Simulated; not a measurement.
# MgB11N12, LDA: a self-consistent calculation at fixed positions

Program: an electronic-structure code (development build), plane waves with its own PAW datasets. The cell is a crystal's, with a point defect. It was generated, and needn't be a real material.

## Input

Lengths are in Å, energies in eV and positions fractional. Keys for the starting density, mixing and convergence are left out.

```yaml
crystal:
  lattice:
    - [0.0, 3.59115401, 3.59115401]
    - [3.59115401, 0.0, 3.59115401]
    - [5.38673102, 5.38673102, 0.0]
  atoms:
    - { symbol: Mg, position: [0.0, 0.0, 0.0] }
    - { symbol: B, position: [0.0, 0.0, 0.333333333] }
    - { symbol: B, position: [0.0, 0.0, 0.666666667] }
    - { symbol: B, position: [0.0, 0.5, 0.0] }
    - { symbol: B, position: [0.0, 0.5, 0.333333333] }
    - { symbol: B, position: [0.0, 0.5, 0.666666667] }
    - { symbol: B, position: [0.5, 0.0, 0.0] }
    - { symbol: B, position: [0.5, 0.0, 0.333333333] }
    - { symbol: B, position: [0.5, 0.0, 0.666666667] }
    - { symbol: B, position: [0.5, 0.5, 0.0] }
    - { symbol: B, position: [0.5, 0.5, 0.333333333] }
    - { symbol: B, position: [0.5, 0.5, 0.666666667] }
    - { symbol: "N", position: [0.134687777, 0.134687777, 0.089791852], spin: 0.25 }
    - { symbol: "N", position: [0.125, 0.125, 0.416666667] }
    - { symbol: "N", position: [0.134687777, 0.134687777, 0.730624445], spin: 0.25 }
    - { symbol: "N", position: [0.134687777, 0.595936668, 0.089791852], spin: 0.25 }
    - { symbol: "N", position: [0.125, 0.625, 0.416666667] }
    - { symbol: "N", position: [0.125, 0.625, 0.75] }
    - { symbol: "N", position: [0.595936668, 0.134687777, 0.089791852], spin: 0.25 }
    - { symbol: "N", position: [0.625, 0.125, 0.416666667] }
    - { symbol: "N", position: [0.625, 0.125, 0.75] }
    - { symbol: "N", position: [0.625, 0.625, 0.083333333] }
    - { symbol: "N", position: [0.625, 0.625, 0.416666667] }
    - { symbol: "N", position: [0.625, 0.625, 0.75] }
kpoints:
  mp_grid: { grid: [4, 4, 3], shift: [0.0, 0.0, 0.0] }
magnetization:
  spin_polarized: true
scf:
  occupations: { method: fermi_dirac }
hamiltonian:
  pseudopotentials: { kind: paw }
  xc: lda
basis:
  ecutwfc: 420
```

## Result

- Free energy: -8060.9306 eV per cell, -335.8721 eV per atom (its zero depends on the PAW datasets)
- Energy extrapolated to zero smearing: -8060.8649 eV per cell
- Valence electrons: 103
- k-points at the start of the run: 17
- Spin: collinear, with every site's spin moment under 0.01 μB

Electrons near each atom are the smooth valence density's integral over a sphere (radii in Å: Mg 1.40, B 1.15, N 1.02). The spheres may overlap, only waves up to 11 Å⁻¹ are summed, and the values aren't ionic charges.

| Atom | Electrons |
|---|---|
| Mg 1 | 13.06 |
| B 2 | 4.46 |
| B 3 | 4.47 |
| B 4 | 4.54 |
| B 5 | 4.46 |
| B 6 | 4.46 |
| B 7 | 4.54 |
| B 8 | 4.46 |
| B 9 | 4.46 |
| B 10 | 4.54 |
| B 11 | 4.37 |
| B 12 | 4.37 |
| N 13 | 5.57 |
| N 14 | 5.50 |
| N 15 | 5.61 |
| N 16 | 5.57 |
| N 17 | 5.50 |
| N 18 | 5.51 |
| N 19 | 5.57 |
| N 20 | 5.50 |
| N 21 | 5.51 |
| N 22 | 5.50 |
| N 23 | 5.50 |
| N 24 | 5.51 |

Long-wave Fourier components of the smooth valence density, as its integral over the cell times exp(-iG·r), in electrons:

| h k l | d, Å | Re | Im |
|---|---|---|---|
| 0 0 1 | 6.220 | 5.83 | -0.51 |
| 1 1 1 | 4.398 | 5.29 | 0.76 |
| 0 1 1 | 4.147 | 4.79 | -0.19 |
| 1 0 1 | 4.147 | 4.79 | -0.19 |
| 0 1 0 | 4.147 | 5.39 | -1.21 |
| 1 0 0 | 4.147 | 5.39 | -1.21 |
| 1 1 2 | 3.591 | 5.26 | 1.07 |
| 1 1 0 | 3.591 | 4.27 | -0.03 |
| 0 0 2 | 3.110 | 5.32 | -1.39 |
| 0 1 2 | 3.017 | 4.20 | -0.09 |
| 1 0 2 | 3.017 | 4.20 | -0.09 |
| 0 1 -1 | 3.017 | 5.39 | -0.46 |
| 1 0 -1 | 3.017 | 5.39 | -0.46 |
| 1 1 3 | 2.539 | 5.88 | -0.01 |

This state isn't known to be the ground state.
